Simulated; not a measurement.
# Ge6Pt2, r2SCAN: a self-consistent calculation at fixed positions

Program: an electronic-structure code (development build), plane waves with its own PAW datasets. The cell is a known structure type with other elements put in, then strained and with its atoms displaced. It was generated, and needn't be a real material.

## Input

Lengths are in Å, energies in eV and positions fractional. Keys for the starting density, mixing and convergence are left out.

```yaml
crystal:
  lattice:
    - [5.317326, -0.01406, -0.009317]
    - [-0.01406, 5.291315, -0.006293]
    - [-0.009317, -0.006293, 5.279869]
  atoms:
    - { symbol: Ge, position: [0.227946, 0.035978, 0.445147] }
    - { symbol: Ge, position: [0.50741, 0.752138, 0.00991] }
    - { symbol: Ge, position: [0.734753, 0.983344, 0.511664] }
    - { symbol: Ge, position: [0.534599, 0.252793, 0.002843] }
    - { symbol: Ge, position: [0.005896, 0.467974, 0.741961] }
    - { symbol: Ge, position: [0.03088, 0.51595, 0.208632] }
    - { symbol: Pt, position: [0.995456, 0.013818, 0.975324] }
    - { symbol: Pt, position: [0.499807, 0.51734, 0.446844] }
kpoints:
  mp_grid: { grid: [4, 4, 4], shift: [0.5, 0.0, 0.5] }
magnetization:
  spin_polarized: false
scf:
  occupations: { method: fermi_dirac }
  lower_state_search: "off"
hamiltonian:
  pseudopotentials: { kind: paw }
  xc: r2scan
basis:
  ecutwfc: 500
```

## Result

- Free energy: -50888.3511 eV per cell, -6361.0439 eV per atom (its zero depends on the PAW datasets)
- Energy extrapolated to zero smearing: -50888.2990 eV per cell
- Valence electrons: 120
- k-points at the start of the run: 32
- Spin: not polarised

Electrons near each atom are the smooth valence density's integral over a sphere (radii in Å: Ge 1.40, Pt 1.40). The spheres may overlap, only waves up to 11 Å⁻¹ are summed, and the values aren't ionic charges.

| Atom | Electrons |
|---|---|
| Ge 1 | 12.74 |
| Ge 2 | 12.83 |
| Ge 3 | 12.75 |
| Ge 4 | 12.83 |
| Ge 5 | 12.78 |
| Ge 6 | 12.82 |
| Pt 7 | 16.92 |
| Pt 8 | 16.91 |

Long-wave Fourier components of the smooth valence density, as its integral over the cell times exp(-iG·r), in electrons:

| h k l | d, Å | Re | Im |
|---|---|---|---|
| 1 0 0 | 5.317 | 0.56 | 0.86 |
| 0 1 0 | 5.291 | -0.09 | -2.32 |
| 0 0 1 | 5.280 | 3.88 | -6.40 |
| 1 -1 0 | 3.761 | 6.68 | 7.38 |
| 1 0 -1 | 3.753 | 11.5 | -5.02 |
| 0 1 -1 | 3.742 | -1.34 | -4.19 |
| 1 1 0 | 3.741 | 3.59 | -1.25 |
| 1 0 1 | 3.740 | -0.41 | 9.08 |
| 0 1 1 | 3.733 | 5.42 | 2.33 |
| 1 -1 -1 | 3.064 | -1.94 | 2.43 |
| 1 -1 1 | 3.062 | -11.0 | -3.90 |
| 1 1 -1 | 3.058 | 3.41 | 3.06 |
| 1 1 1 | 3.046 | 2.64 | -1.68 |
| 2 0 0 | 2.659 | 36.1 | -12.2 |

This state isn't known to be the ground state.
